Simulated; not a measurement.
# ErRu3B2Br2O2Sc2, PBE: a self-consistent calculation at fixed positions

Program: an electronic-structure code (development build), plane waves with its own PAW datasets. The cell is a stack of two films. It was generated, and needn't be a real material.

## Input

Lengths are in Å, energies in eV and positions fractional. Keys for the starting density, mixing and convergence are left out.

```yaml
crystal:
  lattice:
    - [4.725229, 0.009444, 0.137694]
    - [-0.006572, -3.488702, 0.031368]
    - [0.394822, -0.12926, 13.742974]
  atoms:
    - { symbol: Er, position: [0.912094, 0.22921, 0.310044] }
    - { symbol: Ru, position: [0.394764, 0.731959, 0.311135] }
    - { symbol: Ru, position: [0.658956, 0.708443, 0.119921] }
    - { symbol: Ru, position: [0.158662, 0.736209, 0.120953] }
    - { symbol: B, position: [0.414462, 0.219697, 0.186436] }
    - { symbol: B, position: [0.910495, 0.253885, 0.063775] }
    - { symbol: Br, position: [0.923589, 0.347419, 0.479252] }
    - { symbol: Br, position: [0.439891, 0.830856, 0.870711] }
    - { symbol: O, position: [0.438259, 0.858361, 0.650089] }
    - { symbol: O, position: [0.931898, 0.358913, 0.693514] }
    - { symbol: Sc, position: [0.943197, 0.842608, 0.60982] }
    - { symbol: Sc, position: [0.428728, 0.347618, 0.737821] }
kpoints:
  mp_grid: { grid: [4, 5, 2], shift: [0.5, 0.0, 0.0] }
magnetization:
  spin_polarized: false
scf:
  occupations: { method: fermi_dirac }
  lower_state_search: "off"
hamiltonian:
  pseudopotentials: { kind: paw }
  xc: pbe
basis:
  ecutwfc: 420
```

## Result

- Free energy: -41011.7934 eV per cell, -3417.6494 eV per atom (its zero depends on the PAW datasets)
- Energy extrapolated to zero smearing: -41011.4684 eV per cell
- Valence electrons: 124
- k-points at the start of the run: 20
- Spin: not polarised

Electrons near each atom are the smooth valence density's integral over a sphere (radii in Å: Er 1.40, Ru 1.40, B 1.15, Br 1.40, O 0.95, Sc 1.40). The spheres may overlap, only waves up to 11 Å⁻¹ are summed, and the values aren't ionic charges.

| Atom | Electrons |
|---|---|
| Er 1 | 20.27 |
| Ru 2 | 15.01 |
| Ru 3 | 15.53 |
| Ru 4 | 15.43 |
| B 5 | 2.74 |
| B 6 | 2.64 |
| Br 7 | 6.42 |
| Br 8 | 6.18 |
| O 9 | 5.64 |
| O 10 | 5.66 |
| Sc 11 | 9.80 |
| Sc 12 | 9.68 |

Long-wave Fourier components of the smooth valence density, as its integral over the cell times exp(-iG·r), in electrons:

| h k l | d, Å | Re | Im |
|---|---|---|---|
| 0 0 1 | 13.724 | -3.80 | -27.9 |
| 0 0 2 | 6.862 | -31.7 | -21.3 |
| 1 0 0 | 4.719 | 5.19 | 1.61 |
| 0 0 3 | 4.575 | 18.0 | -8.09 |
| 1 0 1 | 4.544 | -8.56 | -14.4 |
| 1 0 -1 | 4.385 | -15.6 | 4.82 |
| 1 0 2 | 3.998 | 10.1 | 0.91 |
| 1 0 -2 | 3.787 | 6.24 | 8.59 |
| 0 1 0 | 3.488 | -3.13 | 13.5 |
| 0 0 4 | 3.431 | -23.5 | -20.6 |
| 0 1 1 | 3.396 | 4.33 | 16.1 |
| 1 0 3 | 3.384 | 5.26 | 8.06 |
| 0 1 -1 | 3.366 | -10.5 | 13.8 |
| 1 0 -3 | 3.194 | 8.37 | -3.00 |

This state isn't known to be the ground state.
